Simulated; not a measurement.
# In2F6, r2SCANh: a self-consistent calculation at fixed positions

Program: an electronic-structure code (development build), plane waves with its own PAW datasets. The cell is a known structure type with other elements put in, then strained and with its atoms displaced. It was generated, and needn't be a real material.

## Input

Lengths are in Å, energies in eV and positions fractional. Keys for the starting density, mixing and convergence are left out.

```yaml
crystal:
  lattice:
    - [2.547698, -4.553523, -0.001177]
    - [0.001315, 2.991032, -4.276736]
    - [2.787113, 4.55501, 0.000576]
  atoms:
    - { symbol: In, position: [0.250064, 0.774171, 0.71336] }
    - { symbol: In, position: [0.766177, 0.224031, 0.285794] }
    - { symbol: F, position: [0.438084, 0.021397, 0.987946] }
    - { symbol: F, position: [0.986645, 0.401573, 0.002387] }
    - { symbol: F, position: [0.573672, 0.570507, 0.988039] }
    - { symbol: F, position: [0.07294, 0.51336, 0.505746] }
    - { symbol: F, position: [0.50078, 0.074662, 0.49835] }
    - { symbol: F, position: [0.91817, 0.917974, 0.502594] }
kpoints:
  mp_grid: { grid: [3, 3, 2], shift: [0, 0, 0] }
magnetization:
  spin_polarized: false
scf:
  occupations: { method: fermi_dirac }
hamiltonian:
  pseudopotentials: { kind: paw }
  xc: r2scanh
basis:
  ecutwfc: 500
```

## Result

The hybrid ran on the mesh above. Its free energy and density were then corrected to a 4×4×4 mesh, by adding the change that an r2SCAN run showed between the two meshes.

- Free energy: -16081.0304 eV per cell, -2010.1288 eV per atom (its zero depends on the PAW datasets)
- Valence electrons: 68
- k-points at the start of the run: 10
- Spin: not polarised

Electrons near each atom are the smooth valence density's integral over a sphere (radii in Å: In 1.40, F 0.96). The spheres may overlap, only waves up to 11 Å⁻¹ are summed, and the values aren't ionic charges.

| Atom | Electrons |
|---|---|
| In 1 | 13.11 |
| In 2 | 13.01 |
| F 3 | 6.87 |
| F 4 | 6.84 |
| F 5 | 6.83 |
| F 6 | 6.97 |
| F 7 | 7.00 |
| F 8 | 7.02 |

Long-wave Fourier components of the smooth valence density, as its integral over the cell times exp(-iG·r), in electrons:

| h k l | d, Å | Re | Im |
|---|---|---|---|
| 0 0 1 | 4.406 | -4.13 | 1.13 |
| 0 1 0 | 4.277 | 3.09 | -1.01 |
| 1 -1 -1 | 4.277 | 0.78 | 0.37 |
| 1 0 0 | 4.275 | 0.56 | 1.26 |
| 1 0 -1 | 3.733 | -26.8 | 2.10 |
| 0 1 1 | 3.731 | -26.7 | -2.71 |
| 1 -1 0 | 3.729 | -26.4 | 0.40 |
| 1 -1 -2 | 2.669 | 4.47 | -1.59 |
| 0 1 -1 | 2.668 | 5.13 | -2.02 |
| 1 0 1 | 2.666 | 4.88 | -0.66 |
| 1 1 0 | 2.610 | 1.31 | 0.14 |
| 1 -2 -1 | 2.609 | -0.05 | -2.22 |
| 2 -1 -1 | 2.609 | 2.30 | -1.29 |
| 1 0 -2 | 2.283 | 4.60 | 2.61 |

This state isn't known to be the ground state.
